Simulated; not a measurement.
# Hg4S8Yb4, PBE: a self-consistent calculation at fixed positions

Program: an electronic-structure code (development build), plane waves with its own PAW datasets. The cell is a known structure type with other elements put in, then strained and with its atoms displaced. It was generated, and needn't be a real material.

## Input

Lengths are in Å, energies in eV and positions fractional. Keys for the starting density, mixing and convergence are left out.

```yaml
crystal:
  lattice:
    - [13.998098, 0.011172, 0.095269]
    - [0.00332, 4.146641, 0.000653]
    - [0.045075, 0.001039, 6.728196]
  atoms:
    - { symbol: Hg, position: [0.426329, 0.24776, 0.405098] }
    - { symbol: Hg, position: [0.055669, 0.692221, 0.907088] }
    - { symbol: Hg, position: [0.947573, 0.275173, 0.140216] }
    - { symbol: Hg, position: [0.546913, 0.759289, 0.612113] }
    - { symbol: S, position: [0.288012, 0.208501, 0.217858] }
    - { symbol: S, position: [0.200652, 0.752895, 0.695031] }
    - { symbol: S, position: [0.788719, 0.267409, 0.250873] }
    - { symbol: S, position: [0.708827, 0.784226, 0.740431] }
    - { symbol: Yb, position: [0.137087, 0.264535, 0.480481] }
    - { symbol: Yb, position: [0.352808, 0.795804, 0.018386] }
    - { symbol: Yb, position: [0.646122, 0.167883, 0.011911] }
    - { symbol: Yb, position: [0.876521, 0.680053, 0.513124] }
    - { symbol: S, position: [0.45079, 0.275983, 0.768227] }
    - { symbol: S, position: [0.042259, 0.778738, 0.265754] }
    - { symbol: S, position: [0.951192, 0.255038, 0.694334] }
    - { symbol: S, position: [0.54226, 0.767526, 0.203192] }
kpoints:
  mp_grid: { grid: [2, 4, 3], shift: [0.5, 0.0, 0.0] }
magnetization:
  spin_polarized: false
scf:
  occupations: { method: fermi_dirac }
  lower_state_search: "off"
hamiltonian:
  pseudopotentials: { kind: paw }
  xc: pbe
basis:
  ecutwfc: 420
```

## Result

- Free energy: -117664.3763 eV per cell, -7354.0235 eV per atom (its zero depends on the PAW datasets)
- Energy extrapolated to zero smearing: -117664.1389 eV per cell
- Valence electrons: 224
- k-points at the start of the run: 12
- Spin: not polarised

Electrons near each atom are the smooth valence density's integral over a sphere (radii in Å: Hg 1.40, S 1.32, Yb 1.40). The spheres may overlap, only waves up to 11 Å⁻¹ are summed, and the values aren't ionic charges.

| Atom | Electrons |
|---|---|
| Hg 1 | 18.67 |
| Hg 2 | 18.65 |
| Hg 3 | 18.73 |
| Hg 4 | 18.61 |
| S 5 | 5.59 |
| S 6 | 5.38 |
| S 7 | 5.43 |
| S 8 | 5.38 |
| Yb 9 | 22.07 |
| Yb 10 | 22.13 |
| Yb 11 | 22.09 |
| Yb 12 | 22.13 |
| S 13 | 5.34 |
| S 14 | 5.45 |
| S 15 | 5.41 |
| S 16 | 5.32 |

Long-wave Fourier components of the smooth valence density, as its integral over the cell times exp(-iG·r), in electrons:

| h k l | d, Å | Re | Im |
|---|---|---|---|
| 1 0 0 | 13.997 | 4.64 | -4.75 |
| 2 0 0 | 6.999 | 38.7 | 3.94 |
| 0 0 1 | 6.728 | -3.39 | -7.65 |
| 1 0 1 | 6.096 | -13.4 | -1.53 |
| 1 0 -1 | 6.032 | -5.26 | 6.49 |
| 2 0 1 | 4.883 | 15.6 | -4.63 |
| 2 0 -1 | 4.818 | -30.2 | -7.98 |
| 3 0 0 | 4.666 | 9.77 | -0.06 |
| 0 1 0 | 4.147 | 0.15 | -0.84 |
| 1 1 0 | 3.978 | -23.9 | -3.33 |
| 1 -1 0 | 3.974 | -23.8 | 2.20 |
| 3 0 1 | 3.858 | 81.9 | -12.7 |
| 3 0 -1 | 3.810 | 83.4 | 6.14 |
| 2 1 0 | 3.570 | -24.6 | -4.00 |

This state isn't known to be the ground state.
